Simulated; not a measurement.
# Mg3H3B, PBE: a self-consistent calculation at fixed positions

Program: an electronic-structure code (development build), plane waves with its own PAW datasets. The cell is a known structure type with other elements put in, then strained and with its atoms displaced. It was generated, and needn't be a real material.

## Input

Lengths are in Å, energies in eV and positions fractional. Keys for the starting density, mixing and convergence are left out.

```yaml
crystal:
  lattice:
    - [3.102579, 0.001364, -0.003351]
    - [0.001382, 3.125946, 0.011903]
    - [-0.008343, 0.029251, 7.714104]
  atoms:
    - { symbol: Mg, position: [0.01002, 0.978728, 0.985082] }
    - { symbol: Mg, position: [0.474976, 0.474688, 0.261866] }
    - { symbol: Mg, position: [0.482744, 0.50407, 0.725173] }
    - { symbol: H, position: [0.49536, 0.453309, 0.014276] }
    - { symbol: H, position: [0.015022, 0.989369, 0.324071] }
    - { symbol: H, position: [0.048716, 0.018157, 0.672486] }
    - { symbol: B, position: [0.006636, 0.993504, 0.491005] }
kpoints:
  mp_grid: { grid: [6, 6, 3], shift: [0.5, 0.5, 0.0] }
magnetization:
  spin_polarized: false
scf:
  occupations: { method: fermi_dirac }
  lower_state_search: "off"
hamiltonian:
  pseudopotentials: { kind: paw }
  xc: pbe
basis:
  ecutwfc: 420
```

## Result

- Free energy: -5971.7424 eV per cell, -853.1061 eV per atom (its zero depends on the PAW datasets)
- Energy extrapolated to zero smearing: -5971.7149 eV per cell
- Valence electrons: 36
- k-points at the start of the run: 54
- Spin: not polarised

Electrons near each atom are the smooth valence density's integral over a sphere (radii in Å: Mg 1.40, H 0.66, B 1.15). The spheres may overlap, only waves up to 11 Å⁻¹ are summed, and the values aren't ionic charges.

| Atom | Electrons |
|---|---|
| Mg 1 | 9.10 |
| Mg 2 | 9.04 |
| Mg 3 | 9.01 |
| H 4 | 0.63 |
| H 5 | 0.74 |
| H 6 | 0.68 |
| B 7 | 2.67 |

Long-wave Fourier components of the smooth valence density, as its integral over the cell times exp(-iG·r), in electrons:

| h k l | d, Å | Re | Im |
|---|---|---|---|
| 0 0 1 | 7.714 | 4.54 | 0.55 |
| 0 0 2 | 3.857 | -5.66 | 0.31 |
| 0 1 0 | 3.126 | -5.08 | -0.16 |
| 1 0 0 | 3.103 | -5.04 | -2.71 |
| 0 1 1 | 2.905 | 4.71 | 1.36 |
| 0 1 -1 | 2.889 | 7.27 | 0.14 |
| 1 0 -1 | 2.881 | 6.20 | -0.73 |
| 1 0 1 | 2.876 | 5.82 | 0.54 |
| 0 0 3 | 2.571 | 11.3 | 2.02 |
| 0 1 2 | 2.438 | 18.2 | 3.99 |
| 1 0 -2 | 2.420 | 18.3 | -1.09 |
| 0 1 -2 | 2.420 | 18.3 | -0.84 |
| 1 0 2 | 2.415 | 18.1 | 3.76 |
| 1 1 0 | 2.203 | 19.9 | 2.78 |

This state isn't known to be the ground state.
